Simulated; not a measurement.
# Au2Si2Lu, r2SCAN: a self-consistent calculation at fixed positions

Program: an electronic-structure code (development build), plane waves with its own PAW datasets. The cell is a known structure type with other elements put in, at an estimated volume. It was generated, and needn't be a real material.

## Input

Lengths are in Å, energies in eV and positions fractional. Keys for the starting density, mixing and convergence are left out.

```yaml
crystal:
  lattice:
    - [0.0, 4.229532, 0.0]
    - [4.229532, 0.0, 0.0]
    - [2.114766, 2.114766, -5.094263]
  atoms:
    - { symbol: Au, position: [0.75, 0.25, 0.5] }
    - { symbol: Au, position: [0.25, 0.75, 0.5] }
    - { symbol: Si, position: [0.375, 0.375, 0.25] }
    - { symbol: Si, position: [0.625, 0.625, 0.75] }
    - { symbol: Lu, position: [0.0, 0.0, 0.0] }
kpoints:
  mp_grid: { grid: [5, 5, 4], shift: [0.0, 0.0, 0.0] }
magnetization:
  spin_polarized: false
scf:
  occupations: { method: cold, width: 0.0661 }
  lower_state_search: "off"
hamiltonian:
  pseudopotentials: { kind: paw }
  xc: r2scan
basis:
  ecutwfc: 500
```

## Result

- Free energy: -42350.8952 eV per cell, -8470.1790 eV per atom (its zero depends on the PAW datasets)
- Energy extrapolated to zero smearing: -42350.8948 eV per cell
- Valence electrons: 71
- k-points at the start of the run: 33
- Spin: not polarised

Electrons near each atom are the smooth valence density's integral over a sphere (radii in Å: Au 1.40, Si 1.40, Lu 1.40). The spheres may overlap, only waves up to 11 Å⁻¹ are summed, and the values aren't ionic charges.

| Atom | Electrons |
|---|---|
| Au 1 | 18.20 |
| Au 2 | 18.20 |
| Si 3 | 3.67 |
| Si 4 | 3.67 |
| Lu 5 | 22.71 |

Long-wave Fourier components of the smooth valence density, as its integral over the cell times exp(-iG·r), in electrons:

| h k l | d, Å | Re | Im |
|---|---|---|---|
| 0 0 1 | 5.094 | -10.4 | 0.00 |
| 0 1 0 | 3.906 | 16.8 | 0.00 |
| 0 1 1 | 3.906 | 16.8 | 0.00 |
| 1 0 0 | 3.906 | 16.8 | 0.00 |
| 1 0 1 | 3.906 | 16.8 | 0.00 |
| 1 1 1 | 2.991 | -4.25 | 0.00 |
| 1 -1 0 | 2.991 | -4.26 | 0.00 |
| 0 1 2 | 2.648 | 16.7 | 0.00 |
| 0 1 -1 | 2.648 | 16.7 | 0.00 |
| 1 0 2 | 2.648 | 16.7 | 0.00 |
| 1 0 -1 | 2.648 | 16.7 | 0.00 |
| 1 1 0 | 2.579 | 35.7 | 0.00 |
| 1 1 2 | 2.579 | 35.7 | 0.00 |
| 1 -1 1 | 2.579 | 35.7 | 0.00 |

This state isn't known to be the ground state.
